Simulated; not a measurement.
# Sn2Ge2Li2, PBE: a self-consistent calculation at fixed positions

Program: an electronic-structure code (development build), plane waves with its own PAW datasets. The cell is a known structure type with other elements put in, then strained and with its atoms displaced. It was generated, and needn't be a real material.

## Input

Lengths are in Å, energies in eV and positions fractional. Keys for the starting density, mixing and convergence are left out.

```yaml
crystal:
  lattice:
    - [4.393251, -0.008354, 0.01682]
    - [-2.20386, 3.76454, 0.003153]
    - [0.027328, 0.021693, 6.963791]
  atoms:
    - { symbol: Sn, position: [0.323976, 0.691519, 0.079478] }
    - { symbol: Sn, position: [0.654332, 0.34322, 0.56604] }
    - { symbol: Ge, position: [0.418124, 0.747469, 0.43493] }
    - { symbol: Ge, position: [0.688459, 0.333021, 0.921951] }
    - { symbol: Li, position: [0.063468, 0.061483, 0.233151] }
    - { symbol: Li, position: [0.932708, 0.922469, 0.77562] }
kpoints:
  mp_grid: { grid: [5, 5, 3], shift: [0.5, 0.5, 0.0] }
magnetization:
  spin_polarized: false
scf:
  occupations: { method: fermi_dirac }
  lower_state_search: "off"
hamiltonian:
  pseudopotentials: { kind: paw }
  xc: pbe
basis:
  ecutwfc: 420
```

## Result

- Free energy: -21046.5267 eV per cell, -3507.7544 eV per atom (its zero depends on the PAW datasets)
- Energy extrapolated to zero smearing: -21046.4761 eV per cell
- Valence electrons: 62
- k-points at the start of the run: 38
- Spin: not polarised

Electrons near each atom are the smooth valence density's integral over a sphere (radii in Å: Sn 1.40, Ge 1.40, Li 1.40). The spheres may overlap, only waves up to 11 Å⁻¹ are summed, and the values aren't ionic charges.

| Atom | Electrons |
|---|---|
| Sn 1 | 12.49 |
| Sn 2 | 12.53 |
| Ge 3 | 13.19 |
| Ge 4 | 13.14 |
| Li 5 | 2.77 |
| Li 6 | 2.83 |

Long-wave Fourier components of the smooth valence density, as its integral over the cell times exp(-iG·r), in electrons:

| h k l | d, Å | Re | Im |
|---|---|---|---|
| 0 0 1 | 6.963 | -0.22 | -0.01 |
| 1 -1 0 | 3.800 | -18.0 | -1.00 |
| 1 0 0 | 3.787 | -19.6 | 4.11 |
| 0 1 0 | 3.760 | -10.7 | 2.63 |
| 0 0 2 | 3.482 | 20.3 | 2.09 |
| 1 0 1 | 3.341 | -8.47 | 0.97 |
| 1 -1 1 | 3.341 | 11.3 | -1.63 |
| 1 -1 -1 | 3.330 | -16.7 | -2.62 |
| 0 1 1 | 3.317 | 11.3 | -6.06 |
| 1 0 -1 | 3.313 | 21.0 | -2.17 |
| 0 1 -1 | 3.300 | -15.7 | -0.27 |
| 1 0 2 | 2.576 | -19.4 | -0.54 |
| 1 -1 2 | 2.572 | -13.7 | -1.49 |
| 0 1 2 | 2.563 | -8.69 | 2.63 |

This state isn't known to be the ground state.
